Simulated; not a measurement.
# ReBr6K2, PBE: a self-consistent calculation at fixed positions

Program: an electronic-structure code (development build), plane waves with its own PAW datasets. The cell is strained, with displaced atoms. It was generated, and needn't be a real material.

## Input

Lengths are in Å, energies in eV and positions fractional. Keys for the starting density, mixing and convergence are left out.

```yaml
crystal:
  lattice:
    - [-0.003664, 5.332102, 5.331845]
    - [5.320248, 0.00127, 5.32691]
    - [5.321782, 5.328702, -0.000264]
  atoms:
    - { symbol: Re, position: [0.98967, 0.966937, 0.028822] }
    - { symbol: Br, position: [0.746229, 0.21825, 0.267076] }
    - { symbol: Br, position: [0.258706, 0.78066, 0.210895] }
    - { symbol: Br, position: [0.239539, 0.790758, 0.735631] }
    - { symbol: Br, position: [0.754463, 0.229205, 0.779924] }
    - { symbol: Br, position: [0.246028, 0.206618, 0.762744] }
    - { symbol: Br, position: [0.792004, 0.759714, 0.240554] }
    - { symbol: K, position: [0.253523, 0.287616, 0.240496] }
    - { symbol: K, position: [0.755776, 0.741312, 0.787633] }
kpoints:
  mp_grid: { grid: [3, 3, 3], shift: [0.0, 0.0, 0.0] }
magnetization:
  spin_polarized: false
scf:
  occupations: { method: fermi_dirac }
  lower_state_search: "off"
hamiltonian:
  pseudopotentials: { kind: paw }
  xc: pbe
basis:
  ecutwfc: 420
```

## Result

- Free energy: -30649.7856 eV per cell, -3405.5317 eV per atom (its zero depends on the PAW datasets)
- Energy extrapolated to zero smearing: -30649.6204 eV per cell
- Valence electrons: 75
- k-points at the start of the run: 14
- Spin: not polarised

Electrons near each atom are the smooth valence density's integral over a sphere (radii in Å: Re 1.40, Br 1.40, K 1.40). The spheres may overlap, only waves up to 11 Å⁻¹ are summed, and the values aren't ionic charges.

| Atom | Electrons |
|---|---|
| Re 1 | 13.74 |
| Br 2 | 6.07 |
| Br 3 | 6.15 |
| Br 4 | 6.10 |
| Br 5 | 6.08 |
| Br 6 | 6.09 |
| Br 7 | 6.41 |
| K 8 | 7.78 |
| K 9 | 7.77 |

Long-wave Fourier components of the smooth valence density, as the integral over the cell of the density times exp(-iG·r), in electrons:

| h k l | d, Å | Re | Im |
|---|---|---|---|
| 1 0 0 | 6.156 | 14.5 | 0.51 |
| 0 0 1 | 6.151 | 16.8 | -2.21 |
| 1 1 1 | 6.151 | 16.9 | 0.98 |
| 0 1 0 | 6.149 | 16.6 | 2.67 |
| 1 0 1 | 5.330 | 8.70 | -0.60 |
| 1 1 0 | 5.330 | 8.52 | 4.52 |
| 0 1 1 | 5.323 | 8.63 | 4.24 |
| 2 1 1 | 3.770 | 13.9 | 0.92 |
| 1 0 -1 | 3.768 | 13.3 | 3.07 |
| 1 -1 0 | 3.767 | 13.6 | -2.92 |
| 0 1 -1 | 3.767 | 13.0 | 3.17 |
| 1 1 2 | 3.765 | 13.2 | -4.51 |
| 1 2 1 | 3.764 | 13.7 | -1.59 |
| 2 1 0 | 3.215 | 4.48 | 3.23 |

This state isn't known to be the ground state.
